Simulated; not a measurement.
# Tm2Ga2, PBE: a self-consistent calculation at fixed positions

Program: an electronic-structure code (development build), plane waves with its own PAW datasets. The cell is a known structure type with other elements put in, at an estimated volume. It was generated, and needn't be a real material.

## Input

Lengths are in Å, energies in eV and positions fractional. Keys for the starting density, mixing and convergence are left out.

```yaml
crystal:
  lattice:
    - [4.04527226, 0.0, 0.0]
    - [2.02263613, -5.85271143, 0.0]
    - [0.0, 0.0, -4.06715178]
  atoms:
    - { symbol: Tm, position: [0.34524, 0.30952, 0.75] }
    - { symbol: Tm, position: [0.65476, 0.69048, 0.25] }
    - { symbol: Ga, position: [0.05698, 0.88604, 0.75] }
    - { symbol: Ga, position: [0.94302, 0.11396, 0.25] }
kpoints:
  mp_grid: { grid: [5, 3, 5], shift: [0.0, 0.5, 0.5] }
magnetization:
  spin_polarized: true
scf:
  occupations: { method: gaussian, width: 0.0237 }
hamiltonian:
  pseudopotentials: { kind: paw }
  xc: pbe
basis:
  ecutwfc: 420
```

## Result

- Free energy: -33390.9812 eV per cell, -8347.7453 eV per atom (its zero depends on the PAW datasets)
- Energy extrapolated to zero smearing: -33390.9786 eV per cell
- Valence electrons: 72
- k-points at the start of the run: 24
- Spin: collinear
- Total spin moment of the cell: about 2.6 μB

Electrons near each atom are the smooth valence density's integral over a sphere (radii in Å: Tm 1.40, Ga 1.40). The spheres may overlap, only waves up to 11 Å⁻¹ are summed, and the values aren't ionic charges. The spin moments are the program's own, from other spheres that don't overlap.

| Atom | Electrons | Spin moment, μB |
|---|---|---|
| Tm 1 | 20.81 | 1.31 |
| Tm 2 | 20.81 | 1.31 |
| Ga 3 | 12.19 | 0.00 |
| Ga 4 | 12.19 | 0.00 |

Long-wave Fourier components of the smooth valence density, as its integral over the cell times exp(-iG·r), in electrons:

| h k l | d, Å | Re | Im |
|---|---|---|---|
| 0 1 0 | 5.853 | 2.79 | 0.00 |
| 1 0 0 | 3.823 | -0.82 | 0.00 |
| 1 1 0 | 3.823 | -0.81 | 0.00 |
| 0 1 1 | 3.340 | 18.3 | 0.00 |
| 0 1 -1 | 3.340 | -18.3 | 0.00 |
| 0 2 0 | 2.926 | -20.4 | 0.00 |
| 1 2 0 | 2.808 | 37.8 | 0.00 |
| 1 -1 0 | 2.808 | 37.8 | 0.00 |
| 1 0 1 | 2.786 | 31.0 | 0.00 |
| 1 0 -1 | 2.786 | -31.0 | 0.00 |
| 1 1 1 | 2.786 | -31.0 | 0.00 |
| 1 1 -1 | 2.786 | 31.0 | 0.00 |
| 0 2 1 | 2.375 | -33.9 | 0.00 |
| 0 2 -1 | 2.375 | 33.9 | 0.00 |

A later search on this cell and these settings reached a state 2.3 meV per atom lower, so the state above isn't the ground state. An open f shell has many self-consistent states, and a run often ends in a higher one.
